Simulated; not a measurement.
# NbI, PBE0: a self-consistent calculation at fixed positions

Program: an electronic-structure code (development build), plane waves with its own PAW datasets. The cell is a known structure type with other elements put in, at an estimated volume. It was generated, and needn't be a real material.

## Input

Lengths are in Å, energies in eV and positions fractional. Keys for the starting density, mixing and convergence are left out.

```yaml
crystal:
  lattice:
    - [0.0, 3.102924, 3.102924]
    - [3.102924, 0.0, 3.102924]
    - [3.102924, 3.102924, 0.0]
  atoms:
    - { symbol: Nb, position: [0.0, 0.0, 0.0] }
    - { symbol: I, position: [0.5, 0.5, 0.5] }
kpoints:
  mp_grid: { grid: [3, 3, 3], shift: [0, 0, 0] }
magnetization:
  spin_polarized: false
scf:
  occupations: { method: fermi_dirac, width: 0.0149 }
hamiltonian:
  pseudopotentials: { kind: paw }
  xc: pbe0
basis:
  ecutwfc: 420
```

## Result

The hybrid ran on the mesh above. Its free energy and density were then corrected to a 5×5×5 mesh, by adding the change that a PBE run showed between the two meshes.

- Free energy: -12066.9561 eV per cell, -6033.4781 eV per atom (its zero depends on the PAW datasets)
- Valence electrons: 30
- k-points at the start of the run: 4
- Spin: not polarised

Electrons near each atom are the smooth valence density's integral over a sphere (radii in Å: Nb 1.40, I 1.40). The spheres may overlap, only waves up to 11 Å⁻¹ are summed, and the values aren't ionic charges.

| Atom | Electrons |
|---|---|
| Nb 1 | 10.99 |
| I 2 | 15.07 |

Long-wave Fourier components of the smooth valence density, as its integral over the cell times exp(-iG·r), in electrons:

| h k l | d, Å | Re | Im |
|---|---|---|---|
| 0 0 1 | 3.583 | -3.53 | 0.00 |
| 0 1 0 | 3.583 | -3.53 | 0.00 |
| 1 0 0 | 3.583 | -3.53 | 0.00 |
| 1 1 1 | 3.583 | -3.53 | 0.00 |
| 0 1 1 | 3.103 | 17.2 | 0.00 |
| 1 0 1 | 3.103 | 17.2 | 0.00 |
| 1 1 0 | 3.103 | 17.2 | 0.00 |
| 0 1 -1 | 2.194 | 11.7 | 0.00 |
| 1 0 -1 | 2.194 | 11.7 | 0.00 |
| 1 1 2 | 2.194 | 11.7 | 0.00 |
| 1 -1 0 | 2.194 | 11.7 | 0.00 |
| 1 2 1 | 2.194 | 11.7 | 0.00 |
| 2 1 1 | 2.194 | 11.7 | 0.00 |
| 0 1 2 | 1.871 | -2.60 | 0.00 |

This state isn't known to be the ground state.
